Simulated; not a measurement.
# O2B, r2SCAN: a self-consistent calculation at fixed positions

Program: an electronic-structure code (development build), plane waves with its own PAW datasets. The system is an isolated atom, molecule or cluster in a periodic box.

## Input

Lengths are in Å, energies in eV and positions fractional. Keys for the starting density, mixing and convergence are left out.

```yaml
crystal:
  lattice:
    - [14.479623, 0.0, 0.0]
    - [0.0, 14.479623, 0.0]
    - [0.0, 0.0, 14.479623]
  atoms:
    - { symbol: O, position: [0.5, 0.5, 0.5] }
    - { symbol: B, position: [0.497588112, 0.580249761, 0.458523318] }
    - { symbol: O, position: [0.5, 0.660499522, 0.5] }
kpoints:
  mp_grid: { grid: [1, 1, 1], shift: [0.0, 0.0, 0.0] }
magnetization:
  spin_polarized: true
scf:
  occupations: { method: gaussian, width: 0.0371 }
hamiltonian:
  pseudopotentials: { kind: paw }
  xc: r2scan
basis:
  ecutwfc: 500
```

## Result

- Free energy: -1290.2198 eV per cell, -430.0733 eV per atom (its zero depends on the PAW datasets)
- Energy extrapolated to zero smearing: -1290.2198 eV per cell
- Valence electrons: 15
- k-points at the start of the run: 1
- Spin: collinear
- Total spin moment of the cell: about -1.0 μB

Electrons near each atom are the smooth valence density's integral over a sphere (radii in Å: O 0.95, B 1.15). The spheres may overlap, only waves up to 11 Å⁻¹ are summed, and the values aren't ionic charges. The spin moments are the program's own, from other spheres that don't overlap.

| Atom | Electrons | Spin moment, μB |
|---|---|---|
| O 1 | 5.65 | -0.37 |
| B 2 | 4.70 | 0.05 |
| O 3 | 5.65 | -0.37 |

Long-wave Fourier components of the smooth valence density, as its integral over the cell times exp(-iG·r), in electrons:

| h k l | d, Å | Re | Im |
|---|---|---|---|
| 0 0 1 | 14.480 | -14.7 | -0.57 |
| 0 1 0 | 14.480 | -11.5 | 6.36 |
| 1 0 0 | 14.480 | -14.7 | -0.03 |
| 0 1 1 | 10.239 | 11.5 | -5.73 |
| 0 1 -1 | 10.239 | 11.0 | -6.69 |
| 1 0 1 | 10.239 | 14.4 | 0.58 |
| 1 0 -1 | 10.239 | 14.4 | -0.52 |
| 1 1 0 | 10.239 | 11.3 | -6.21 |
| 1 -1 0 | 10.239 | 11.3 | 6.26 |
| 1 1 1 | 8.360 | -11.3 | 5.59 |
| 1 1 -1 | 8.360 | -10.8 | 6.53 |
| 1 -1 1 | 8.360 | -10.8 | -6.58 |
| 1 -1 -1 | 8.360 | -11.3 | -5.65 |
| 0 0 2 | 7.240 | 13.7 | 1.01 |

This state isn't known to be the ground state.
